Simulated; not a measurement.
# Pt4Sn3GeSr4, revPBE: a self-consistent calculation at fixed positions

Program: an electronic-structure code (development build), plane waves with its own PAW datasets. The cell is a crystal's, with a point defect. It was generated, and needn't be a real material.

## Input

Lengths are in Å, energies in eV and positions fractional. Keys for the starting density, mixing and convergence are left out.

```yaml
crystal:
  lattice:
    - [7.809756, -0.002155, -0.048613]
    - [-0.001327, 4.766386, -0.057154]
    - [-0.05087, -0.097087, 7.883838]
  atoms:
    - { symbol: Pt, position: [0.286662, 0.233856, 0.395564] }
    - { symbol: Pt, position: [0.180561, 0.760488, 0.904635] }
    - { symbol: Pt, position: [0.795541, 0.281767, 0.111842] }
    - { symbol: Pt, position: [0.725058, 0.755977, 0.611519] }
    - { symbol: Sn, position: [0.167233, 0.267082, 0.06862] }
    - { symbol: Ge, position: [0.350637, 0.733797, 0.578468] }
    - { symbol: Sn, position: [0.656551, 0.228769, 0.416387] }
    - { symbol: Sn, position: [0.842937, 0.784367, 0.915726] }
    - { symbol: Sr, position: [0.993345, 0.239989, 0.664566] }
    - { symbol: Sr, position: [0.486038, 0.749719, 0.189816] }
    - { symbol: Sr, position: [0.496332, 0.242511, 0.832268] }
    - { symbol: Sr, position: [0.994196, 0.755347, 0.321536] }
kpoints:
  mp_grid: { grid: [3, 4, 3], shift: [0.5, 0.5, 0.0] }
magnetization:
  spin_polarized: false
scf:
  occupations: { method: cold, width: 0.0695 }
hamiltonian:
  pseudopotentials: { kind: paw }
  xc: revpbe
basis:
  ecutwfc: 420
```

## Result

- Free energy: -86726.1666 eV per cell, -7227.1806 eV per atom (its zero depends on the PAW datasets)
- Energy extrapolated to zero smearing: -86726.1655 eV per cell
- Valence electrons: 168
- k-points at the start of the run: 18
- Spin: not polarised

Electrons near each atom are the smooth valence density's integral over a sphere (radii in Å: Pt 1.40, Sn 1.40, Ge 1.40, Sr 1.40). The spheres may overlap, only waves up to 11 Å⁻¹ are summed, and the values aren't ionic charges.

| Atom | Electrons |
|---|---|
| Pt 1 | 16.91 |
| Pt 2 | 17.00 |
| Pt 3 | 16.97 |
| Pt 4 | 16.99 |
| Sn 5 | 12.36 |
| Ge 6 | 12.69 |
| Sn 7 | 12.32 |
| Sn 8 | 12.40 |
| Sr 9 | 8.12 |
| Sr 10 | 8.09 |
| Sr 11 | 8.06 |
| Sr 12 | 8.09 |

Long-wave Fourier components of the smooth valence density, as its integral over the cell times exp(-iG·r), in electrons:

| h k l | d, Å | Re | Im |
|---|---|---|---|
| 0 0 1 | 7.882 | -0.21 | -0.76 |
| 1 0 0 | 7.809 | 3.95 | 0.46 |
| 1 0 -1 | 5.583 | 24.2 | -3.28 |
| 1 0 1 | 5.513 | 20.9 | 1.16 |
| 0 1 0 | 4.765 | 2.52 | 1.03 |
| 0 1 -1 | 4.122 | 28.5 | -3.18 |
| 1 -1 0 | 4.069 | 0.88 | -1.88 |
| 1 1 0 | 4.066 | -0.62 | 2.98 |
| 0 1 1 | 4.035 | -32.8 | 1.81 |
| 0 0 2 | 3.941 | 20.7 | -0.03 |
| 2 0 0 | 3.905 | -36.6 | 3.05 |
| 1 1 -1 | 3.655 | 14.0 | 2.28 |
| 1 -1 1 | 3.637 | -10.7 | -0.12 |
| 1 -1 -1 | 3.595 | -8.25 | -9.00 |

This state isn't known to be the ground state.
